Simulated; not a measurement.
# Au4Ag4Cd2, a composed functional: a self-consistent calculation at fixed positions

Program: an electronic-structure code (development build), plane waves with its own PAW datasets. The cell is a known structure type with other elements put in, at an estimated volume. It was generated, and needn't be a real material.

## Input

Lengths are in Å, energies in eV and positions fractional. Keys for the starting density, mixing and convergence are left out.

```yaml
crystal:
  lattice:
    - [7.304096, 0.0, 0.0]
    - [0.0, 7.304096, 0.0]
    - [0.0, 0.0, 3.695557]
  atoms:
    - { symbol: Au, position: [0.38158, 0.88158, 0.0] }
    - { symbol: Au, position: [0.11842, 0.38158, 0.0] }
    - { symbol: Au, position: [0.61842, 0.11842, 0.0] }
    - { symbol: Au, position: [0.88158, 0.61842, 0.0] }
    - { symbol: Ag, position: [0.17634, 0.67634, 0.5] }
    - { symbol: Ag, position: [0.32366, 0.17634, 0.5] }
    - { symbol: Ag, position: [0.82366, 0.32366, 0.5] }
    - { symbol: Ag, position: [0.67634, 0.82366, 0.5] }
    - { symbol: Cd, position: [0.0, 0.0, 0.0] }
    - { symbol: Cd, position: [0.5, 0.5, 0.0] }
kpoints:
  mp_grid: { grid: [3, 3, 5], shift: [0.5, 0.5, 0.0] }
magnetization:
  spin_polarized: false
scf:
  occupations: { method: methfessel_paxton, width: 0.154 }
  lower_state_search: "off"
hamiltonian:
  pseudopotentials: { kind: paw }
  xc: { exchange: pbe, correlation: pbe }
basis:
  ecutwfc: 420
```

## Result

- Free energy: -99468.0687 eV per cell, -9946.8069 eV per atom (its zero depends on the PAW datasets)
- Energy extrapolated to zero smearing: -99468.0682 eV per cell
- Valence electrons: 192
- k-points at the start of the run: 9
- Spin: not polarised

Electrons near each atom are the smooth valence density's integral over a sphere (radii in Å: Au 1.40, Ag 1.40, Cd 1.40). The spheres may overlap, only waves up to 11 Å⁻¹ are summed, and the values aren't ionic charges.

| Atom | Electrons |
|---|---|
| Au 1 | 17.96 |
| Au 2 | 17.96 |
| Au 3 | 17.96 |
| Au 4 | 17.96 |
| Ag 5 | 18.02 |
| Ag 6 | 18.02 |
| Ag 7 | 18.02 |
| Ag 8 | 18.02 |
| Cd 9 | 18.64 |
| Cd 10 | 18.64 |

Long-wave Fourier components of the smooth valence density, as its integral over the cell times exp(-iG·r), in electrons:

| h k l | d, Å | Re | Im |
|---|---|---|---|
| 1 1 0 | 5.165 | -13.3 | 0.00 |
| 1 -1 0 | 5.165 | -13.3 | 0.00 |
| 0 0 1 | 3.696 | 27.6 | 0.00 |
| 0 2 0 | 3.652 | 0.18 | 0.00 |
| 2 0 0 | 3.652 | 0.18 | 0.00 |
| 1 2 0 | 3.267 | -4.32 | 0.00 |
| 1 -2 0 | 3.267 | 4.32 | 0.00 |
| 2 1 0 | 3.267 | 4.32 | 0.00 |
| 2 -1 0 | 3.267 | -4.32 | 0.00 |
| 1 1 1 | 3.005 | 11.7 | 0.00 |
| 1 1 -1 | 3.005 | 11.7 | 0.00 |
| 1 -1 1 | 3.005 | 11.7 | 0.00 |
| 1 -1 -1 | 3.005 | 11.7 | 0.00 |
| 0 2 1 | 2.598 | 54.5 | 0.00 |

This state isn't known to be the ground state.
